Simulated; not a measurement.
# MnO6MoBa2, r2SCAN: a self-consistent calculation at fixed positions

Program: an electronic-structure code (development build), plane waves with its own PAW datasets. The cell is strained, with displaced atoms. It was generated, and needn't be a real material.

## Input

Lengths are in Å, energies in eV and positions fractional. Keys for the starting density, mixing and convergence are left out.

```yaml
crystal:
  lattice:
    - [-0.005668, 4.03504, 4.034861]
    - [4.021585, 0.003311, 4.025882]
    - [4.026107, 4.030583, -0.00121]
  atoms:
    - { symbol: Mn, position: [0.029523, 0.948629, 0.038471] }
    - { symbol: O, position: [0.743923, 0.274868, 0.274482] }
    - { symbol: O, position: [0.267601, 0.703437, 0.298417] }
    - { symbol: O, position: [0.223513, 0.738197, 0.748681] }
    - { symbol: O, position: [0.72493, 0.286125, 0.739098] }
    - { symbol: O, position: [0.254096, 0.210119, 0.775949] }
    - { symbol: O, position: [0.763178, 0.724888, 0.295117] }
    - { symbol: Mo, position: [0.490575, 0.516461, 0.509734] }
    - { symbol: Ba, position: [0.249401, 0.266206, 0.274208] }
    - { symbol: Ba, position: [0.802306, 0.715283, 0.738411] }
kpoints:
  mp_grid: { grid: [4, 4, 4], shift: [0.0, 0.5, 0.5] }
magnetization:
  spin_polarized: false
scf:
  occupations: { method: fermi_dirac }
  lower_state_search: "off"
hamiltonian:
  pseudopotentials: { kind: paw }
  xc: r2scan
basis:
  ecutwfc: 500
```

## Result

- Free energy: -24219.2448 eV per cell, -2421.9245 eV per atom (its zero depends on the PAW datasets)
- Energy extrapolated to zero smearing: -24219.1560 eV per cell
- Valence electrons: 85
- k-points at the start of the run: 32
- Spin: not polarised

Electrons near each atom are the smooth valence density's integral over a sphere (radii in Å: Mn 1.40, O 0.95, Mo 1.40, Ba 1.40). The spheres may overlap, only waves up to 11 Å⁻¹ are summed, and the values aren't ionic charges.

| Atom | Electrons |
|---|---|
| Mn 1 | 14.71 |
| O 2 | 5.73 |
| O 3 | 5.90 |
| O 4 | 5.80 |
| O 5 | 5.75 |
| O 6 | 5.69 |
| O 7 | 5.77 |
| Mo 8 | 14.04 |
| Ba 9 | 7.43 |
| Ba 10 | 7.47 |

Long-wave Fourier components of the smooth valence density, as its integral over the cell times exp(-iG·r), in electrons:

| h k l | d, Å | Re | Im |
|---|---|---|---|
| 1 0 0 | 4.660 | 3.50 | -3.14 |
| 0 0 1 | 4.654 | -3.04 | -1.77 |
| 1 1 1 | 4.652 | 1.45 | -0.48 |
| 0 1 0 | 4.646 | -3.90 | 4.84 |
| 1 0 1 | 4.031 | 20.4 | -4.48 |
| 1 1 0 | 4.031 | 21.0 | 1.96 |
| 0 1 1 | 4.027 | 21.6 | -0.69 |
| 2 1 1 | 2.853 | 13.7 | -2.92 |
| 1 0 -1 | 2.852 | 14.4 | -1.10 |
| 1 -1 0 | 2.849 | 13.2 | -8.47 |
| 1 1 2 | 2.849 | 14.0 | -5.99 |
| 0 1 -1 | 2.848 | 14.7 | 1.12 |
| 1 2 1 | 2.845 | 14.5 | -0.77 |
| 2 1 0 | 2.434 | 3.32 | -0.13 |

This state isn't known to be the ground state.
